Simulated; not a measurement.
# Gd4, PBE +U: a self-consistent calculation at fixed positions

Program: an electronic-structure code (development build), plane waves with its own PAW datasets. The cell is strained, with displaced atoms. It was generated, and needn't be a real material.

## Input

Lengths are in Å, energies in eV and positions fractional. Keys for the starting density, mixing and convergence are left out.

```yaml
crystal:
  lattice:
    - [5.557087, 3.230317, 0.009671]
    - [-1.842202, 3.212718, -0.004466]
    - [3.710933, 0.007082, 5.917645]
  atoms:
    - { symbol: Gd, position: [0.033857, 0.624184, 0.256631], spin: 7.0 }
    - { symbol: Gd, position: [0.533458, 0.130662, 0.2644], spin: 7.0 }
    - { symbol: Gd, position: [0.490903, 0.899928, 0.735515], spin: 7.0 }
    - { symbol: Gd, position: [0.977738, 0.402343, 0.735664], spin: 7.0 }
kpoints:
  mp_grid: { grid: [3, 5, 3], shift: [0.0, 0.0, 0.0] }
magnetization:
  spin_polarized: true
scf:
  occupations: { method: fermi_dirac }
hamiltonian:
  pseudopotentials: { kind: paw }
  xc: pbe
  hubbard:
    projectors: all-electron-ortho-atomic
    sites: [{ species: Gd, l: f, u: 3.29, j: 0.91 }]
basis:
  ecutwfc: 420
```

## Result

- Free energy: -37328.5747 eV per cell, -9332.1437 eV per atom (its zero depends on the PAW datasets)
- Energy extrapolated to zero smearing: -37328.4998 eV per cell
- Valence electrons: 72
- k-points at the start of the run: 23
- Spin: collinear
- Total spin moment of the cell: about 31.1 μB

Electrons near each atom are the smooth valence density's integral over a sphere (radii in Å: Gd 1.40). The spheres may overlap, only waves up to 11 Å⁻¹ are summed, and the values aren't ionic charges. The spin moments are the program's own, from other spheres that don't overlap.

| Atom | Electrons | Spin moment, μB |
|---|---|---|
| Gd 1 | 15.66 | 7.41 |
| Gd 2 | 15.66 | 7.42 |
| Gd 3 | 15.66 | 7.41 |
| Gd 4 | 15.66 | 7.42 |

Long-wave Fourier components of the smooth valence density, as its integral over the cell times exp(-iG·r), in electrons:

| h k l | d, Å | Re | Im |
|---|---|---|---|
| 0 0 1 | 5.910 | -4.79 | -0.05 |
| 1 0 1 | 5.654 | -0.54 | -0.42 |
| 1 0 0 | 5.640 | -0.13 | 1.20 |
| 0 1 -1 | 3.536 | 0.08 | 0.14 |
| 0 1 0 | 3.531 | -0.44 | -0.18 |
| 1 0 2 | 3.364 | -0.11 | -1.88 |
| 1 0 -1 | 3.355 | 1.51 | -0.08 |
| 1 1 0 | 3.217 | -27.9 | 4.12 |
| 2 0 1 | 3.214 | -16.4 | 1.59 |
| 1 -1 1 | 3.201 | -19.9 | -0.88 |
| 0 0 2 | 2.955 | -40.1 | -0.99 |
| 2 0 2 | 2.827 | -34.8 | 3.10 |
| 1 1 -1 | 2.826 | -27.4 | 4.37 |
| 1 1 1 | 2.825 | 31.4 | -4.23 |

This state isn't known to be the ground state.
